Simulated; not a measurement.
# VN2Be2, HSE06: a self-consistent calculation at fixed positions

Program: an electronic-structure code (development build), plane waves with its own PAW datasets. The cell is a known structure type with other elements put in, at an estimated volume. It was generated, and needn't be a real material.

## Input

Lengths are in Å, energies in eV and positions fractional. Keys for the starting density, mixing and convergence are left out.

```yaml
crystal:
  lattice:
    - [1.433946, 2.483662, 0.0]
    - [-1.433946, 2.483662, 0.0]
    - [0.0, 0.0, 4.937513]
  atoms:
    - { symbol: V, position: [0.0, 0.0, 0.0], spin: 2.0 }
    - { symbol: "N", position: [0.33333, 0.33334, 0.2759] }
    - { symbol: "N", position: [0.66667, 0.66666, 0.7241] }
    - { symbol: Be, position: [0.33333, 0.33334, 0.622] }
    - { symbol: Be, position: [0.66667, 0.66666, 0.378] }
kpoints:
  mp_grid: { grid: [7, 7, 4], shift: [0, 0, 0] }
magnetization:
  spin_polarized: true
scf:
  occupations: { method: fermi_dirac, width: 0.0453 }
hamiltonian:
  pseudopotentials: { kind: paw }
  xc: hse06
basis:
  ecutwfc: 420
```

## Result

- Free energy: -3869.1540 eV per cell, -773.8308 eV per atom (its zero depends on the PAW datasets)
- Energy extrapolated to zero smearing: -3869.1539 eV per cell
- Valence electrons: 27
- k-points at the start of the run: 28
- Spin: collinear
- Total spin moment of the cell: about 3.0 μB

Electrons near each atom are the smooth valence density's integral over a sphere (radii in Å: V 1.40, N 1.02, Be 1.31). The spheres may overlap, only waves up to 11 Å⁻¹ are summed, and the values aren't ionic charges. The spin moments are the program's own, from other spheres that don't overlap.

| Atom | Electrons | Spin moment, μB |
|---|---|---|
| V 1 | 12.90 | 2.17 |
| N 2 | 5.28 | 0.06 |
| N 3 | 5.28 | 0.06 |
| Be 4 | 4.15 | 0.00 |
| Be 5 | 4.15 | 0.00 |

Long-wave Fourier components of the smooth valence density, as its integral over the cell times exp(-iG·r), in electrons:

| h k l | d, Å | Re | Im |
|---|---|---|---|
| 0 0 1 | 4.938 | 7.57 | 0.00 |
| 0 1 0 | 2.484 | 3.97 | 0.00 |
| 1 0 0 | 2.484 | 3.97 | 0.00 |
| 1 1 0 | 2.484 | 3.97 | 0.00 |
| 0 0 2 | 2.469 | 1.76 | 0.00 |
| 0 1 1 | 2.219 | 3.07 | 0.00 |
| 0 1 -1 | 2.219 | 11.2 | 0.00 |
| 1 0 1 | 2.219 | 3.07 | 0.00 |
| 1 0 -1 | 2.219 | 11.2 | 0.00 |
| 1 1 1 | 2.219 | 11.2 | 0.00 |
| 1 1 -1 | 2.219 | 3.07 | 0.00 |
| 0 1 2 | 1.751 | 7.32 | 0.00 |
| 0 1 -2 | 1.751 | 5.47 | 0.00 |
| 1 0 2 | 1.751 | 7.32 | 0.00 |

This state isn't known to be the ground state. A hybrid can settle in a wrong state on a partly filled d or f shell, so these values are doubtful.
